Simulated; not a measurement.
# ReBr6K2, r2SCAN: a self-consistent calculation at fixed positions

Program: an electronic-structure code (development build), plane waves with its own PAW datasets. The cell is a slab in vacuum. It was generated, and needn't be a real material.

## Input

Lengths are in Å, energies in eV and positions fractional. Keys for the starting density, mixing and convergence are left out.

```yaml
crystal:
  lattice:
    - [7.387923, 0.0, 0.0]
    - [4.127325, -6.523705, 0.0]
    - [0.0, 0.0, 14.869651]
  atoms:
    - { symbol: Re, position: [0.15903, 0.12886, 0.201079] }
    - { symbol: Br, position: [0.468009, 0.996812, 0.292948] }
    - { symbol: Br, position: [0.994378, 0.482469, 0.290378] }
    - { symbol: Br, position: [0.844517, 0.313473, 0.106628] }
    - { symbol: Br, position: [0.29205, 0.856296, 0.109407] }
    - { symbol: Br, position: [0.298538, 0.315395, 0.09664] }
    - { symbol: Br, position: [0.99303, 0.002442, 0.293577] }
    - { symbol: K, position: [0.504779, 0.468587, 0.308532] }
    - { symbol: K, position: [0.833577, 0.824786, 0.102758] }
kpoints:
  mp_grid: { grid: [3, 3, 1], shift: [0.5, 0.0, 0.0] }
magnetization:
  spin_polarized: false
scf:
  occupations: { method: fermi_dirac }
  lower_state_search: "off"
hamiltonian:
  pseudopotentials: { kind: paw }
  xc: r2scan
basis:
  ecutwfc: 500
```

## Result

- Free energy: -30730.9101 eV per cell, -3414.5456 eV per atom (its zero depends on the PAW datasets)
- Energy extrapolated to zero smearing: -30730.7291 eV per cell
- Valence electrons: 75
- k-points at the start of the run: 5
- Spin: not polarised

Electrons near each atom are the smooth valence density's integral over a sphere (radii in Å: Re 1.40, Br 1.40, K 1.40). The spheres may overlap, only waves up to 11 Å⁻¹ are summed, and the values aren't ionic charges.

| Atom | Electrons |
|---|---|
| Re 1 | 13.82 |
| Br 2 | 6.21 |
| Br 3 | 6.11 |
| Br 4 | 6.19 |
| Br 5 | 6.33 |
| Br 6 | 6.10 |
| Br 7 | 6.22 |
| K 8 | 7.77 |
| K 9 | 7.77 |

Long-wave Fourier components of the smooth valence density, as the integral over the cell of the density times exp(-iG·r), in electrons:

| h k l | d, Å | Re | Im |
|---|---|---|---|
| 0 0 1 | 14.870 | 19.0 | -59.2 |
| 0 0 2 | 7.435 | -25.7 | -18.4 |
| 1 1 0 | 6.609 | -3.32 | -12.7 |
| 0 1 0 | 6.524 | 9.71 | -11.1 |
| 1 0 0 | 6.243 | 9.17 | -11.1 |
| 1 1 1 | 6.039 | -16.0 | -0.57 |
| 1 1 -1 | 6.039 | 8.54 | -5.11 |
| 0 1 1 | 5.974 | -4.78 | -10.4 |
| 0 1 -1 | 5.974 | 15.3 | 6.50 |
| 1 0 1 | 5.756 | -4.22 | -10.4 |
| 1 0 -1 | 5.756 | 16.0 | 4.44 |
| 0 0 3 | 4.957 | -0.52 | 0.36 |
| 1 1 2 | 4.939 | -5.40 | 16.0 |
| 1 1 -2 | 4.939 | 6.12 | 5.57 |

This state isn't known to be the ground state.
